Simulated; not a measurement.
# Sb2Ho6Fe, PBE: a self-consistent calculation at fixed positions

Program: an electronic-structure code (development build), plane waves with its own PAW datasets. The cell is strained, with displaced atoms. It was generated, and needn't be a real material.

## Input

Lengths are in Å, energies in eV and positions fractional. Keys for the starting density, mixing and convergence are left out.

```yaml
crystal:
  lattice:
    - [8.056799, -0.033257, 0.009536]
    - [-4.057201, 6.963591, 0.036397]
    - [0.004883, 0.02434, 4.066926]
  atoms:
    - { symbol: Sb, position: [0.343345, 0.652752, 0.047079] }
    - { symbol: Sb, position: [0.635043, 0.373199, 0.058117] }
    - { symbol: Ho, position: [0.562389, 0.965759, 0.503874] }
    - { symbol: Ho, position: [0.407413, 0.432769, 0.483637] }
    - { symbol: Ho, position: [0.990457, 0.591089, 0.458331] }
    - { symbol: Fe, position: [0.987704, 0.971088, 0.52167] }
    - { symbol: Ho, position: [0.209253, 0.98497, 0.996432] }
    - { symbol: Ho, position: [0.764554, 0.739617, 0.000544] }
    - { symbol: Ho, position: [0.000512, 0.206014, 0.097654] }
kpoints:
  mp_grid: { grid: [3, 3, 5], shift: [0.5, 0.0, 0.5] }
magnetization:
  spin_polarized: false
scf:
  occupations: { method: fermi_dirac }
  lower_state_search: "off"
hamiltonian:
  pseudopotentials: { kind: paw }
  xc: pbe
basis:
  ecutwfc: 420
```

## Result

- Free energy: -85353.5716 eV per cell, -9483.7302 eV per atom (its zero depends on the PAW datasets)
- Energy extrapolated to zero smearing: -85351.6782 eV per cell
- Valence electrons: 172
- k-points at the start of the run: 23
- Spin: not polarised

Electrons near each atom are the smooth valence density's integral over a sphere (radii in Å: Sb 1.40, Ho 1.40, Fe 1.40). The spheres may overlap, only waves up to 11 Å⁻¹ are summed, and the values aren't ionic charges.

| Atom | Electrons |
|---|---|
| Sb 1 | 13.42 |
| Sb 2 | 13.42 |
| Ho 3 | 18.95 |
| Ho 4 | 19.17 |
| Ho 5 | 19.00 |
| Fe 6 | 15.82 |
| Ho 7 | 19.15 |
| Ho 8 | 19.30 |
| Ho 9 | 19.12 |

Long-wave Fourier components of the smooth valence density, as its integral over the cell times exp(-iG·r), in electrons:

| h k l | d, Å | Re | Im |
|---|---|---|---|
| 1 -1 0 | 6.995 | 24.1 | -3.33 |
| 0 1 0 | 6.946 | 5.80 | 13.2 |
| 1 0 0 | 6.944 | 9.77 | -1.50 |
| 0 0 1 | 4.067 | 5.43 | -19.9 |
| 1 -2 0 | 4.029 | -4.95 | 8.51 |
| 2 -1 0 | 4.028 | 11.1 | -6.18 |
| 1 1 0 | 4.001 | 7.46 | -2.80 |
| 0 1 1 | 3.528 | -3.26 | 7.51 |
| 1 0 1 | 3.522 | 5.04 | -5.61 |
| 1 -1 -1 | 3.522 | 7.67 | -8.78 |
| 1 -1 1 | 3.510 | 18.9 | -4.93 |
| 2 -2 0 | 3.497 | 6.10 | -4.47 |
| 1 0 -1 | 3.497 | 5.62 | 5.81 |
| 0 1 -1 | 3.491 | 11.3 | -10.3 |

This state isn't known to be the ground state.
